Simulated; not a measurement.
# Se6Rb4, PBE with spin-orbit coupling: a self-consistent calculation at fixed positions

Program: an electronic-structure code (development build), plane waves with its own PAW datasets. The cell is a known structure type with other elements put in, at an estimated volume. It was generated, and needn't be a real material.

## Input

Lengths are in Å, energies in eV and positions fractional. Keys for the starting density, mixing and convergence are left out.

```yaml
crystal:
  lattice:
    - [3.942554, 5.44443, 0.0]
    - [3.942554, -5.44443, 0.0]
    - [0.0, 0.0, -8.153788]
  atoms:
    - { symbol: Se, position: [0.0629, 0.3855, 0.1508] }
    - { symbol: Se, position: [0.9371, 0.6145, 0.6508] }
    - { symbol: Se, position: [0.6145, 0.9371, 0.1508] }
    - { symbol: Se, position: [0.3855, 0.0629, 0.6508] }
    - { symbol: Rb, position: [0.57, 0.43, 0.3167] }
    - { symbol: Rb, position: [0.43, 0.57, 0.8167] }
    - { symbol: Rb, position: [0.1049, 0.8951, 0.0391] }
    - { symbol: Rb, position: [0.8951, 0.1049, 0.5391] }
    - { symbol: Se, position: [0.7947, 0.2053, 0.0] }
    - { symbol: Se, position: [0.2053, 0.7947, 0.5] }
kpoints:
  mp_grid: { grid: [3, 3, 3], shift: [0.0, 0.0, 0.5] }
magnetization:
  noncollinear: true
  spin_orbit: true
scf:
  occupations: { method: fermi_dirac }
hamiltonian:
  pseudopotentials: { kind: paw_fr }
  xc: pbe
basis:
  ecutwfc: 420
```

## Result

- Free energy: -45893.9021 eV per cell, -4589.3902 eV per atom (its zero depends on the PAW datasets)
- Energy extrapolated to zero smearing: -45893.9009 eV per cell
- Valence electrons: 132
- k-points at the start of the run: 8
- Spin: spinor wavefunctions, with every site's spin moment under 0.01 μB

Electrons near each atom are the smooth valence density's integral over a sphere (radii in Å: Se 1.40, Rb 1.40). The spheres may overlap, only waves up to 11 Å⁻¹ are summed, and the values aren't ionic charges.

| Atom | Electrons |
|---|---|
| Se 1 | 15.17 |
| Se 2 | 15.17 |
| Se 3 | 15.17 |
| Se 4 | 15.17 |
| Rb 5 | 7.46 |
| Rb 6 | 7.46 |
| Rb 7 | 7.45 |
| Rb 8 | 7.45 |
| Se 9 | 15.31 |
| Se 10 | 15.31 |

Long-wave Fourier components of the smooth valence density, as its integral over the cell times exp(-iG·r), in electrons:

| h k l | d, Å | Re | Im |
|---|---|---|---|
| 1 0 0 | 6.386 | 11.5 | 0.00 |
| 0 1 0 | 6.386 | 11.5 | 0.00 |
| 1 -1 0 | 5.444 | -36.6 | 0.00 |
| 0 1 1 | 5.028 | -9.24 | -20.6 |
| 0 1 -1 | 5.028 | 9.24 | -20.6 |
| 1 0 1 | 5.028 | 9.24 | 20.6 |
| 1 0 -1 | 5.028 | -9.24 | 20.6 |
| 1 -1 1 | 4.528 | 27.4 | 34.5 |
| 1 -1 -1 | 4.528 | -27.4 | 34.5 |
| 0 0 2 | 4.077 | 11.5 | -45.6 |
| 1 1 0 | 3.943 | -1.11 | 0.00 |
| 0 1 2 | 3.436 | 17.7 | -13.9 |
| 0 1 -2 | 3.436 | 17.7 | 13.9 |
| 1 0 2 | 3.436 | 17.7 | -13.9 |

This state isn't known to be the ground state.
